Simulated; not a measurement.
# Pr2O6Al2Br2Ba2H2, RPBE: a self-consistent calculation at fixed positions

Program: an electronic-structure code (development build), plane waves with its own PAW datasets. The cell is a stack of two films. It was generated, and needn't be a real material.

## Input

Lengths are in Å, energies in eV and positions fractional. Keys for the starting density, mixing and convergence are left out.

```yaml
crystal:
  lattice:
    - [4.738728, 0.018628, 0.027086]
    - [0.018659, 5.096406, 0.060236]
    - [0.06237, 0.13848, 11.649599]
  atoms:
    - { symbol: Pr, position: [0.640887, 0.198272, 0.300985] }
    - { symbol: Pr, position: [0.182572, 0.6783, 0.30599] }
    - { symbol: O, position: [0.938054, 0.885404, 0.102595] }
    - { symbol: O, position: [0.673627, 0.801662, 0.29665] }
    - { symbol: O, position: [0.880512, 0.439651, 0.120316] }
    - { symbol: O, position: [0.395749, 0.459056, 0.110728] }
    - { symbol: O, position: [0.141721, 0.173775, 0.30055] }
    - { symbol: O, position: [0.523273, 0.944481, 0.104506] }
    - { symbol: Al, position: [0.254064, 0.226616, 0.119757] }
    - { symbol: Al, position: [0.67094, 0.734272, 0.090871] }
    - { symbol: Br, position: [0.963628, 0.494931, 0.852399] }
    - { symbol: Br, position: [0.440031, 0.974288, 0.670056] }
    - { symbol: Ba, position: [0.945194, 0.467219, 0.594205] }
    - { symbol: Ba, position: [0.415055, 0.965985, 0.941222] }
    - { symbol: H, position: [0.460454, 0.476704, 0.477287] }
    - { symbol: H, position: [0.938238, 0.021504, 0.496608] }
kpoints:
  mp_grid: { grid: [4, 4, 2], shift: [0.5, 0.5, 0.5] }
magnetization:
  spin_polarized: false
scf:
  occupations: { method: fermi_dirac }
  lower_state_search: "off"
hamiltonian:
  pseudopotentials: { kind: paw }
  xc: rpbe
basis:
  ecutwfc: 420
```

## Result

- Free energy: -35913.0873 eV per cell, -2244.5680 eV per atom (its zero depends on the PAW datasets)
- Energy extrapolated to zero smearing: -35912.6471 eV per cell
- Valence electrons: 104
- k-points at the start of the run: 16
- Spin: not polarised

Electrons near each atom are the smooth valence density's integral over a sphere (radii in Å: Pr 1.40, O 0.95, Al 1.40, Br 1.40, Ba 1.40, H 0.66). The spheres may overlap, only waves up to 11 Å⁻¹ are summed, and the values aren't ionic charges.

| Atom | Electrons |
|---|---|
| Pr 1 | 10.69 |
| Pr 2 | 10.40 |
| O 3 | 5.86 |
| O 4 | 5.74 |
| O 5 | 5.70 |
| O 6 | 6.02 |
| O 7 | 5.67 |
| O 8 | 6.26 |
| Al 9 | 5.10 |
| Al 10 | 7.89 |
| Br 11 | 6.13 |
| Br 12 | 6.12 |
| Ba 13 | 7.35 |
| Ba 14 | 7.83 |
| H 15 | 0.64 |
| H 16 | 0.61 |

Long-wave Fourier components of the smooth valence density, as its integral over the cell times exp(-iG·r), in electrons:

| h k l | d, Å | Re | Im |
|---|---|---|---|
| 0 0 1 | 11.647 | 10.6 | -33.1 |
| 0 0 2 | 5.823 | -14.3 | -7.86 |
| 0 1 0 | 5.095 | 2.26 | 2.45 |
| 1 0 0 | 4.738 | -1.72 | 0.90 |
| 0 1 1 | 4.709 | 4.09 | 1.46 |
| 0 1 -1 | 4.628 | 3.46 | 6.46 |
| 1 0 1 | 4.406 | -2.89 | 2.72 |
| 1 0 -1 | 4.372 | -7.15 | -2.73 |
| 0 0 3 | 3.882 | 12.1 | 4.33 |
| 0 1 2 | 3.880 | 0.03 | 4.40 |
| 0 1 -2 | 3.791 | -1.45 | -1.52 |
| 1 0 2 | 3.695 | 4.47 | 0.56 |
| 1 0 -2 | 3.656 | -4.92 | -0.33 |
| 1 1 0 | 3.483 | -14.0 | 0.66 |

This state isn't known to be the ground state.
